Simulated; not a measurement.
# SnP, a composed functional: a self-consistent calculation at fixed positions

Program: an electronic-structure code (development build), plane waves with its own PAW datasets. The cell is a known structure type with other elements put in, at an estimated volume. It was generated, and needn't be a real material.

## Input

Lengths are in Å, energies in eV and positions fractional. Keys for the starting density, mixing and convergence are left out.

```yaml
crystal:
  lattice:
    - [5.23373, 0.0, 0.0]
    - [0.0, 2.719341, 0.0]
    - [0.0, 0.0, 2.856286]
  atoms:
    - { symbol: Sn, position: [0.0, 0.0, 0.0] }
    - { symbol: P, position: [0.5, 0.0, 0.25] }
kpoints:
  mp_grid: { grid: [4, 7, 6], shift: [0.0, 0.5, 0.0] }
magnetization:
  spin_polarized: false
scf:
  occupations: { method: fermi_dirac }
  lower_state_search: "off"
hamiltonian:
  pseudopotentials: { kind: paw }
  xc: { exchange: { slater: 0.46, pbe: 0.54 }, correlation: lda }
basis:
  ecutwfc: 420
```

## Result

- Free energy: -6737.5801 eV per cell, -3368.7901 eV per atom (its zero depends on the PAW datasets)
- Energy extrapolated to zero smearing: -6737.5634 eV per cell
- Valence electrons: 19
- k-points at the start of the run: 48
- Spin: not polarised

Electrons near each atom are the smooth valence density's integral over a sphere (radii in Å: Sn 1.40, P 1.39). The spheres may overlap, only waves up to 11 Å⁻¹ are summed, and the values aren't ionic charges.

| Atom | Electrons |
|---|---|
| Sn 1 | 12.48 |
| P 2 | 4.27 |

Long-wave Fourier components of the smooth valence density, as its integral over the cell times exp(-iG·r), in electrons:

| h k l | d, Å | Re | Im |
|---|---|---|---|
| 1 0 0 | 5.234 | 7.80 | 0.00 |
| 0 0 1 | 2.856 | 7.81 | -1.58 |
| 0 1 0 | 2.719 | 8.80 | 0.00 |
| 2 0 0 | 2.617 | 8.41 | 0.00 |
| 1 0 1 | 2.507 | 6.87 | 1.07 |
| 1 0 -1 | 2.507 | 6.87 | -1.07 |
| 1 1 0 | 2.413 | 5.65 | 0.00 |
| 1 -1 0 | 2.413 | 5.65 | 0.00 |
| 0 1 1 | 1.970 | 5.08 | -0.31 |
| 0 1 -1 | 1.970 | 5.08 | 0.31 |
| 2 0 1 | 1.929 | 4.95 | -0.16 |
| 2 0 -1 | 1.929 | 4.95 | 0.16 |
| 2 1 0 | 1.886 | 4.90 | 0.00 |
| 2 -1 0 | 1.886 | 4.90 | 0.00 |

This state isn't known to be the ground state.
